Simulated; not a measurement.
# SbKF6, r2SCAN0: a self-consistent calculation at fixed positions

Program: an electronic-structure code (development build), plane waves with its own PAW datasets. The cell is a known structure type with other elements put in, at an estimated volume. It was generated, and needn't be a real material.

## Input

Lengths are in Å, energies in eV and positions fractional. Keys for the starting density, mixing and convergence are left out.

```yaml
crystal:
  lattice:
    - [0.0, 4.261572, 4.261572]
    - [4.261572, 0.0, 4.261572]
    - [4.261572, 4.261572, 0.0]
  atoms:
    - { symbol: Sb, position: [0.0, 0.0, 0.0] }
    - { symbol: K, position: [0.5, 0.5, 0.5] }
    - { symbol: F, position: [0.774, 0.226, 0.226] }
    - { symbol: F, position: [0.226, 0.774, 0.226] }
    - { symbol: F, position: [0.226, 0.774, 0.774] }
    - { symbol: F, position: [0.774, 0.226, 0.774] }
    - { symbol: F, position: [0.226, 0.226, 0.774] }
    - { symbol: F, position: [0.774, 0.774, 0.226] }
kpoints:
  mp_grid: { grid: [2, 2, 2], shift: [0, 0, 0] }
magnetization:
  spin_polarized: false
scf:
  occupations: { method: fermi_dirac }
hamiltonian:
  pseudopotentials: { kind: paw }
  xc: r2scan0
basis:
  ecutwfc: 500
```

## Result

The hybrid ran on the mesh above. Its free energy and density were then corrected to a 4×4×4 mesh, by adding the change that an r2SCAN run showed between the two meshes.

- Free energy: -12901.1796 eV per cell, -1612.6474 eV per atom (its zero depends on the PAW datasets)
- Valence electrons: 66
- k-points at the start of the run: 3
- Spin: not polarised

Electrons near each atom are the smooth valence density's integral over a sphere (radii in Å: Sb 1.40, K 1.40, F 0.96). The spheres may overlap, only waves up to 11 Å⁻¹ are summed, and the values aren't ionic charges.

| Atom | Electrons |
|---|---|
| Sb 1 | 13.92 |
| K 2 | 8.01 |
| F 3 | 6.78 |
| F 4 | 6.78 |
| F 5 | 6.78 |
| F 6 | 6.78 |
| F 7 | 6.78 |
| F 8 | 6.78 |

Long-wave Fourier components of the smooth valence density, as the integral over the cell of the density times exp(-iG·r), in electrons:

| h k l | d, Å | Re | Im |
|---|---|---|---|
| 0 0 1 | 4.921 | 10.3 | 0.00 |
| 0 1 0 | 4.921 | 10.3 | 0.00 |
| 1 0 0 | 4.921 | 10.3 | 0.00 |
| 1 1 1 | 4.921 | 10.3 | 0.00 |
| 0 1 1 | 4.262 | 30.2 | 0.00 |
| 1 0 1 | 4.262 | 30.2 | 0.00 |
| 1 1 0 | 4.262 | 30.2 | 0.00 |
| 0 1 -1 | 3.013 | 3.66 | 0.00 |
| 1 0 -1 | 3.013 | 3.66 | 0.00 |
| 1 1 2 | 3.013 | 3.66 | 0.00 |
| 1 2 1 | 3.013 | 3.66 | 0.00 |
| 1 -1 0 | 3.013 | 3.66 | 0.00 |
| 2 1 1 | 3.013 | 3.66 | 0.00 |
| 0 1 2 | 2.570 | 1.92 | 0.00 |

This state isn't known to be the ground state.
